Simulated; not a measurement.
# CsMg2Sb2, a composed functional: a self-consistent calculation at fixed positions

Program: an electronic-structure code (development build), plane waves with its own PAW datasets. The cell is a known structure type with other elements put in, then strained and with its atoms displaced. It was generated, and needn't be a real material.

## Input

Lengths are in Å, energies in eV and positions fractional. Keys for the starting density, mixing and convergence are left out.

```yaml
crystal:
  lattice:
    - [-0.018539, 4.190828, 0.004865]
    - [4.20442, -0.018539, 0.00233]
    - [2.088697, 2.077285, -7.606666]
  atoms:
    - { symbol: Cs, position: [0.036582, 0.942066, 0.014878] }
    - { symbol: Mg, position: [0.637729, 0.333273, 0.538136] }
    - { symbol: Mg, position: [0.244985, 0.778646, 0.471186] }
    - { symbol: Sb, position: [0.364818, 0.415007, 0.220215] }
    - { symbol: Sb, position: [0.660195, 0.707357, 0.719315] }
kpoints:
  mp_grid: { grid: [3, 3, 1], shift: [0, 0, 0] }
magnetization:
  spin_polarized: false
scf:
  occupations: { method: fermi_dirac, width: 0.0157 }
hamiltonian:
  pseudopotentials: { kind: paw }
  xc: { preset: r2scan0, exx: 0.133 }
basis:
  ecutwfc: 500
```

## Result

The hybrid ran on the mesh above. Its free energy and density were then corrected to a 5×5×3 mesh, by adding the change that an r2SCAN run showed between the two meshes.

- Free energy: -22536.7424 eV per cell, -4507.3485 eV per atom (its zero depends on the PAW datasets)
- Valence electrons: 59
- k-points at the start of the run: 5
- Spin: not polarised

Electrons near each atom are the smooth valence density's integral over a sphere (radii in Å: Cs 1.40, Mg 1.40, Sb 1.40). The spheres may overlap, only waves up to 11 Å⁻¹ are summed, and the values aren't ionic charges.

| Atom | Electrons |
|---|---|
| Cs 1 | 6.79 |
| Mg 2 | 9.21 |
| Mg 3 | 9.10 |
| Sb 4 | 13.22 |
| Sb 5 | 13.38 |

Long-wave Fourier components of the smooth valence density, as its integral over the cell times exp(-iG·r), in electrons:

| h k l | d, Å | Re | Im |
|---|---|---|---|
| 0 0 1 | 7.610 | -10.8 | -0.16 |
| 0 1 0 | 4.054 | -10.5 | 7.69 |
| 0 1 1 | 4.051 | -7.07 | 2.37 |
| 1 0 0 | 4.043 | -13.5 | -1.88 |
| 1 0 1 | 4.038 | -11.1 | -2.82 |
| 0 0 2 | 3.805 | -1.26 | -9.53 |
| 0 1 -1 | 3.239 | 15.3 | -6.56 |
| 0 1 2 | 3.235 | 7.54 | 3.82 |
| 1 0 -1 | 3.235 | 25.2 | -1.56 |
| 1 0 2 | 3.227 | 15.3 | 2.37 |
| 1 -1 0 | 2.981 | 10.1 | -4.38 |
| 1 1 1 | 2.955 | 5.11 | -4.27 |
| 1 -1 -1 | 2.777 | 9.50 | 5.77 |
| 1 -1 1 | 2.775 | 12.1 | 6.80 |

This state isn't known to be the ground state.
